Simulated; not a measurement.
# VGa8N9, PBE: a self-consistent calculation at fixed positions

Program: an electronic-structure code (development build), plane waves with its own PAW datasets. The cell is a slab in vacuum. It was generated, and needn't be a real material.

## Input

Lengths are in Å, energies in eV and positions fractional. Keys for the starting density, mixing and convergence are left out.

```yaml
crystal:
  lattice:
    - [9.81376598, 0.0, 0.0]
    - [-4.90688299, 8.49897065, 0.0]
    - [0.0, 0.0, 12.0]
  atoms:
    - { symbol: V, position: [0.0, 0.0, 0.5], spin: 2.0 }
    - { symbol: Ga, position: [0.0, 0.333333333, 0.5] }
    - { symbol: Ga, position: [0.0, 0.666666667, 0.5] }
    - { symbol: Ga, position: [0.333333333, 0.0, 0.5] }
    - { symbol: Ga, position: [0.333333333, 0.333333333, 0.5] }
    - { symbol: Ga, position: [0.333333333, 0.666666667, 0.5] }
    - { symbol: Ga, position: [0.666666667, 0.0, 0.5] }
    - { symbol: Ga, position: [0.666666667, 0.333333333, 0.5] }
    - { symbol: Ga, position: [0.666666667, 0.666666667, 0.5] }
    - { symbol: "N", position: [0.111111111, 0.222222222, 0.5] }
    - { symbol: "N", position: [0.111111111, 0.555555556, 0.5] }
    - { symbol: "N", position: [0.111111111, 0.888888889, 0.5] }
    - { symbol: "N", position: [0.444444444, 0.222222222, 0.5] }
    - { symbol: "N", position: [0.444444444, 0.555555556, 0.5] }
    - { symbol: "N", position: [0.444444444, 0.888888889, 0.5] }
    - { symbol: "N", position: [0.777777778, 0.222222222, 0.5] }
    - { symbol: "N", position: [0.777777778, 0.555555556, 0.5] }
    - { symbol: "N", position: [0.777777778, 0.888888889, 0.5] }
kpoints:
  mp_grid: { grid: [2, 2, 1], shift: [0.0, 0.0, 0.0] }
magnetization:
  spin_polarized: true
scf:
  occupations: { method: fermi_dirac, width: 0.0105 }
hamiltonian:
  pseudopotentials: { kind: paw }
  xc: pbe
basis:
  ecutwfc: 420
```

## Result

- Free energy: -36633.3406 eV per cell, -2035.1856 eV per atom (its zero depends on the PAW datasets)
- Energy extrapolated to zero smearing: -36633.3368 eV per cell
- Valence electrons: 162
- k-points at the start of the run: 4 (the crystal's symmetry wasn't imposed)
- Spin: collinear
- Total spin moment of the cell: about 1.6 μB

Electrons near each atom are the smooth valence density's integral over a sphere (radii in Å: V 1.40, Ga 1.40, N 1.02). The spheres may overlap, only waves up to 11 Å⁻¹ are summed, and the values aren't ionic charges. The spin moments are the program's own, from other spheres that don't overlap.

| Atom | Electrons | Spin moment, μB |
|---|---|---|
| V 1 | 12.75 | 1.06 |
| Ga 2 | 12.72 | 0.00 |
| Ga 3 | 12.72 | 0.00 |
| Ga 4 | 12.72 | 0.00 |
| Ga 5 | 12.72 | 0.00 |
| Ga 6 | 12.73 | 0.00 |
| Ga 7 | 12.72 | 0.00 |
| Ga 8 | 12.73 | 0.00 |
| Ga 9 | 12.72 | 0.00 |
| N 10 | 4.95 | -0.06 |
| N 11 | 4.92 | -0.01 |
| N 12 | 4.96 | -0.04 |
| N 13 | 4.93 | 0.00 |
| N 14 | 4.92 | -0.01 |
| N 15 | 4.92 | -0.01 |
| N 16 | 4.93 | 0.00 |
| N 17 | 4.93 | 0.00 |
| N 18 | 4.96 | -0.04 |

Long-wave Fourier components of the smooth valence density, as its integral over the cell times exp(-iG·r), in electrons:

| h k l | d, Å | Re | Im |
|---|---|---|---|
| 0 0 1 | 12.000 | -157 | 0.00 |
| 0 1 0 | 8.499 | -0.13 | 0.00 |
| 1 0 0 | 8.499 | -0.14 | 0.04 |
| 1 -1 0 | 8.499 | -0.14 | -0.04 |
| 0 1 1 | 6.936 | 0.21 | 0.00 |
| 0 1 -1 | 6.936 | 0.21 | 0.00 |
| 1 0 1 | 6.936 | 0.22 | -0.03 |
| 1 0 -1 | 6.936 | 0.22 | -0.03 |
| 1 -1 1 | 6.936 | 0.22 | 0.03 |
| 1 -1 -1 | 6.936 | 0.22 | 0.03 |
| 0 0 2 | 6.000 | 145 | 0.00 |
| 1 1 0 | 4.907 | -0.24 | 0.00 |
| 1 -2 0 | 4.907 | -0.24 | 0.00 |
| 2 -1 0 | 4.907 | -0.29 | 0.00 |

This state isn't known to be the ground state.
